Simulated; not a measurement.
# SrGaHSiF4Cs2Ag, PBE: a self-consistent calculation at fixed positions

Program: an electronic-structure code (development build), plane waves with its own PAW datasets. The cell is a stack of two films. It was generated, and needn't be a real material.

## Input

Lengths are in Å, energies in eV and positions fractional. Keys for the starting density, mixing and convergence are left out.

```yaml
crystal:
  lattice:
    - [4.372498, 0.030976, -0.0209]
    - [0.033853, 4.720102, -0.021988]
    - [-0.051384, -0.049464, 10.72359]
  atoms:
    - { symbol: Sr, position: [0.563362, 0.292103, 0.060824] }
    - { symbol: Ga, position: [0.536119, 0.824595, 0.290067] }
    - { symbol: H, position: [0.529934, 0.224693, 0.26905] }
    - { symbol: Si, position: [0.059507, 0.711771, 0.157242] }
    - { symbol: F, position: [0.901145, 0.03369, 0.719392] }
    - { symbol: F, position: [0.389486, 0.496466, 0.443736] }
    - { symbol: Cs, position: [0.860526, 0.027603, 0.439096] }
    - { symbol: Cs, position: [0.422587, 0.550361, 0.703913] }
    - { symbol: F, position: [0.425356, 0.035461, 0.921577] }
    - { symbol: F, position: [0.85504, 0.516471, 0.918396] }
    - { symbol: Ag, position: [0.874144, 0.041041, 0.909747] }
kpoints:
  mp_grid: { grid: [4, 4, 2], shift: [0.5, 0.5, 0.0] }
magnetization:
  spin_polarized: false
scf:
  occupations: { method: fermi_dirac }
  lower_state_search: "off"
hamiltonian:
  pseudopotentials: { kind: paw }
  xc: pbe
basis:
  ecutwfc: 420
```

## Result

- Free energy: -30143.5292 eV per cell, -2740.3208 eV per atom (its zero depends on the PAW datasets)
- Energy extrapolated to zero smearing: -30143.4833 eV per cell
- Valence electrons: 93
- k-points at the start of the run: 16
- Spin: not polarised

Electrons near each atom are the smooth valence density's integral over a sphere (radii in Å: Sr 1.40, Ga 1.40, H 0.66, Si 1.40, F 0.96, Cs 1.40, Ag 1.40). The spheres may overlap, only waves up to 11 Å⁻¹ are summed, and the values aren't ionic charges.

| Atom | Electrons |
|---|---|
| Sr 1 | 8.50 |
| Ga 2 | 12.21 |
| H 3 | 0.64 |
| Si 4 | 3.00 |
| F 5 | 6.70 |
| F 6 | 6.64 |
| Cs 7 | 6.82 |
| Cs 8 | 6.70 |
| F 9 | 6.81 |
| F 10 | 6.70 |
| Ag 11 | 18.38 |

Long-wave Fourier components of the smooth valence density, as its integral over the cell times exp(-iG·r), in electrons:

| h k l | d, Å | Re | Im |
|---|---|---|---|
| 0 0 1 | 10.723 | 17.3 | 5.99 |
| 0 0 2 | 5.361 | 5.50 | 26.7 |
| 0 1 0 | 4.720 | 17.9 | -1.08 |
| 1 0 0 | 4.372 | -7.11 | 18.6 |
| 0 1 -1 | 4.334 | 1.38 | -16.0 |
| 0 1 1 | 4.305 | 20.5 | -4.32 |
| 1 0 -1 | 4.062 | 13.2 | -5.23 |
| 1 0 1 | 4.035 | 2.04 | 30.0 |
| 0 0 3 | 3.574 | 8.59 | 12.0 |
| 0 1 -2 | 3.559 | -1.23 | -28.2 |
| 0 1 2 | 3.527 | -4.90 | 0.41 |
| 1 0 -2 | 3.404 | 14.6 | -1.43 |
| 1 0 2 | 3.373 | -5.24 | 5.80 |
| 1 1 0 | 3.230 | 15.0 | 9.07 |

This state isn't known to be the ground state.
